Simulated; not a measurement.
# NMn4, r2SCAN: a self-consistent calculation at fixed positions

Program: an electronic-structure code (development build), plane waves with its own PAW datasets. The cell is disordered. It was generated, and needn't be a real material.

## Input

Lengths are in Å, energies in eV and positions fractional. Keys for the starting density, mixing and convergence are left out.

```yaml
crystal:
  lattice:
    - [4.535161, -0.611044, -0.289828]
    - [-0.813755, 3.549402, 0.314572]
    - [0.648797, -0.512153, 3.678463]
  atoms:
    - { symbol: "N", position: [0.816347, 0.496955, 0.360156] }
    - { symbol: Mn, position: [0.502403, 0.47281, 0.795544] }
    - { symbol: Mn, position: [0.166219, 0.273884, 0.323388] }
    - { symbol: Mn, position: [0.847841, 0.134369, 0.857104] }
    - { symbol: Mn, position: [0.511606, 0.935474, 0.384996] }
kpoints:
  mp_grid: { grid: [4, 5, 5], shift: [0.0, 0.5, 0.5] }
magnetization:
  spin_polarized: false
scf:
  occupations: { method: fermi_dirac }
  lower_state_search: "off"
hamiltonian:
  pseudopotentials: { kind: paw }
  xc: r2scan
basis:
  ecutwfc: 500
```

## Result

- Free energy: -15994.9444 eV per cell, -3198.9889 eV per atom (its zero depends on the PAW datasets)
- Energy extrapolated to zero smearing: -15994.8392 eV per cell
- Valence electrons: 65
- k-points at the start of the run: 51
- Spin: not polarised

Electrons near each atom are the smooth valence density's integral over a sphere (radii in Å: N 1.02, Mn 1.40). The spheres may overlap, only waves up to 11 Å⁻¹ are summed, and the values aren't ionic charges.

| Atom | Electrons |
|---|---|
| N 1 | 4.74 |
| Mn 2 | 15.13 |
| Mn 3 | 15.14 |
| Mn 4 | 14.98 |
| Mn 5 | 15.13 |

Long-wave Fourier components of the smooth valence density, as the integral over the cell of the density times exp(-iG·r), in electrons:

| h k l | d, Å | Re | Im |
|---|---|---|---|
| 1 0 0 | 4.264 | -9.70 | 4.13 |
| 0 0 1 | 3.736 | -5.82 | -0.76 |
| 0 1 0 | 3.413 | 1.40 | -16.9 |
| 1 -1 0 | 3.280 | 5.57 | 17.3 |
| 1 0 1 | 2.966 | -6.57 | 2.66 |
| 1 0 -1 | 2.676 | 16.2 | 10.3 |
| 1 -1 1 | 2.629 | 5.67 | 8.21 |
| 0 1 -1 | 2.578 | -3.82 | 2.75 |
| 0 1 1 | 2.466 | -1.48 | -9.26 |
| 1 -1 -1 | 2.328 | 3.94 | -5.57 |
| 1 1 0 | 2.302 | -0.19 | -5.82 |
| 2 -1 0 | 2.181 | 0.50 | -4.34 |
| 2 0 0 | 2.132 | 7.61 | 0.77 |
| 2 -1 1 | 2.004 | -24.9 | -16.6 |

This state isn't known to be the ground state. Spin polarisation was switched off, and a magnetic state may lie much lower.
